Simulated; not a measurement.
# Ti4Cl4O4, r2SCAN +U: a self-consistent calculation at fixed positions

Program: an electronic-structure code (development build), plane waves with its own PAW datasets. The cell matches entry 1538554 of the Crystallography Open Database, at 0.972 times its volume per atom.

## Input

Lengths are in Å, energies in eV and positions fractional. Keys for the starting density, mixing and convergence are left out.

```yaml
crystal:
  lattice:
    - [3.75443371, 0.0, 7.9546445]
    - [0.0, 3.34828125, 0.0]
    - [3.75443371, 0.0, -7.9546445]
  atoms:
    - { symbol: Ti, position: [0.061, 0.5, 0.939] }
    - { symbol: Ti, position: [0.561, 0.5, 0.439] }
    - { symbol: Ti, position: [0.189, 0.0, 0.311] }
    - { symbol: Ti, position: [0.689, 0.0, 0.811] }
    - { symbol: Cl, position: [0.16, 0.0, 0.84] }
    - { symbol: Cl, position: [0.66, 0.0, 0.34] }
    - { symbol: Cl, position: [0.09, 0.5, 0.41] }
    - { symbol: Cl, position: [0.59, 0.5, 0.91] }
    - { symbol: O, position: [0.4675, 0.0, 0.5325] }
    - { symbol: O, position: [0.9675, 0.0, 0.0325] }
    - { symbol: O, position: [0.2825, 0.5, 0.2175] }
    - { symbol: O, position: [0.7825, 0.5, 0.7175] }
kpoints:
  mp_grid: { grid: [3, 5, 3], shift: [0.0, 0.0, 0.0] }
magnetization:
  spin_polarized: true
scf:
  occupations: { method: fermi_dirac, width: 0.0124 }
hamiltonian:
  pseudopotentials: { kind: paw }
  xc: r2scan
  hubbard:
    projectors: all-electron-ortho-atomic
    sites: [{ species: Ti, l: d, u_eff: 3.97 }]
basis:
  ecutwfc: 500
```

## Result

- Free energy: -16637.0372 eV per cell, -1386.4198 eV per atom (its zero depends on the PAW datasets)
- Energy extrapolated to zero smearing: -16637.0372 eV per cell
- Valence electrons: 100
- k-points at the start of the run: 12
- Spin: collinear
- Total spin moment of the cell: about 4.0 μB

Electrons near each atom are the smooth valence density's integral over a sphere (radii in Å: Ti 1.40, Cl 1.28, O 0.95). The spheres may overlap, only waves up to 11 Å⁻¹ are summed, and the values aren't ionic charges. The spin moments are the program's own, from other spheres that don't overlap.

| Atom | Electrons | Spin moment, μB |
|---|---|---|
| Ti 1 | 11.41 | 0.69 |
| Ti 2 | 11.41 | 0.69 |
| Ti 3 | 11.41 | 0.69 |
| Ti 4 | 11.41 | 0.69 |
| Cl 5 | 6.39 | 0.01 |
| Cl 6 | 6.39 | 0.01 |
| Cl 7 | 6.39 | 0.01 |
| Cl 8 | 6.39 | 0.01 |
| O 9 | 5.86 | -0.02 |
| O 10 | 5.86 | -0.02 |
| O 11 | 5.86 | -0.02 |
| O 12 | 5.86 | -0.02 |

Long-wave Fourier components of the smooth valence density, as its integral over the cell times exp(-iG·r), in electrons:

| h k l | d, Å | Re | Im |
|---|---|---|---|
| 1 0 -1 | 7.955 | 41.7 | 0.00 |
| 2 0 -2 | 3.977 | 3.29 | 0.00 |
| 0 0 2 | 3.395 | 0.00 | 29.0 |
| 2 0 0 | 3.395 | 0.00 | -29.0 |
| 1 1 -1 | 3.086 | 0.00 | 14.2 |
| 1 -1 -1 | 3.086 | 0.00 | 14.2 |
| 3 0 -1 | 2.730 | 0.00 | -5.15 |
| 1 0 -3 | 2.730 | 0.00 | -5.15 |
| 3 0 -3 | 2.651 | -0.51 | 0.00 |
| 2 1 -2 | 2.562 | 0.00 | 45.1 |
| 2 -1 -2 | 2.562 | 0.00 | 45.1 |
| 1 1 1 | 2.499 | 1.44 | 0.00 |
| 1 -1 1 | 2.499 | 1.44 | 0.00 |
| 0 1 2 | 2.384 | -6.92 | 0.00 |

This state isn't known to be the ground state.
